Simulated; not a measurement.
# Tm2In2, PBE: a self-consistent calculation at fixed positions

Program: an electronic-structure code (development build), plane waves with its own PAW datasets. The cell matches entry 2310953 of the Crystallography Open Database, at 0.973 times its volume per atom.

## Input

Lengths are in Å, energies in eV and positions fractional. Keys for the starting density, mixing and convergence are left out.

```yaml
crystal:
  lattice:
    - [3.70556699, 3.70556699, 0.0]
    - [0.0, 3.70556699, 3.70556699]
    - [3.70556699, 0.0, 3.70556699]
  atoms:
    - { symbol: Tm, position: [0.25, 0.25, 0.25], spin: 2.0 }
    - { symbol: Tm, position: [0.75, 0.75, 0.75], spin: 2.0 }
    - { symbol: In, position: [0.0, 0.0, 0.0], spin: 0.0 }
    - { symbol: In, position: [0.5, 0.5, 0.5], spin: 0.0 }
kpoints:
  mp_grid: { grid: [4, 4, 4], shift: [0.0, 0.0, 0.0] }
magnetization:
  spin_polarized: true
scf:
  occupations: { method: fermi_dirac }
hamiltonian:
  pseudopotentials: { kind: paw }
  xc: pbe
basis:
  ecutwfc: 420
```

## Result

- Free energy: -37020.9321 eV per cell, -9255.2330 eV per atom (its zero depends on the PAW datasets)
- Energy extrapolated to zero smearing: -37020.6997 eV per cell
- Valence electrons: 72
- k-points at the start of the run: 36 (the crystal's symmetry wasn't imposed)
- Spin: collinear
- Total spin moment of the cell: about 2.5 μB

Electrons near each atom are the smooth valence density's integral over a sphere (radii in Å: Tm 1.40, In 1.40). The spheres may overlap, only waves up to 11 Å⁻¹ are summed, and the values aren't ionic charges. The spin moments are the program's own, from other spheres that don't overlap.

| Atom | Electrons | Spin moment, μB |
|---|---|---|
| Tm 1 | 20.93 | 1.27 |
| Tm 2 | 20.93 | 1.27 |
| In 3 | 11.59 | -0.01 |
| In 4 | 11.59 | -0.01 |

Long-wave Fourier components of the smooth valence density, as its integral over the cell times exp(-iG·r), in electrons:

| h k l | d, Å | Re | Im |
|---|---|---|---|
| 1 0 1 | 3.706 | -17.2 | 0.00 |
| 1 1 0 | 3.706 | -17.2 | 0.00 |
| 0 1 1 | 3.706 | -17.2 | 0.00 |
| 0 1 -1 | 2.620 | 42.1 | 0.00 |
| 1 0 -1 | 2.620 | 42.1 | 0.00 |
| 1 1 2 | 2.620 | 42.1 | 0.00 |
| 1 2 1 | 2.620 | 42.1 | 0.00 |
| 1 -1 0 | 2.620 | 42.1 | 0.00 |
| 2 1 1 | 2.620 | 42.1 | 0.00 |
| 0 2 0 | 2.139 | -14.7 | 0.00 |
| 2 2 2 | 2.139 | -14.7 | 0.00 |
| 0 0 2 | 2.139 | -14.7 | 0.00 |
| 2 0 0 | 2.139 | -14.7 | 0.00 |
| 2 0 2 | 1.853 | 30.0 | 0.00 |

This state isn't known to be the ground state. An open f shell has many self-consistent states, and a run often ends in a higher one.
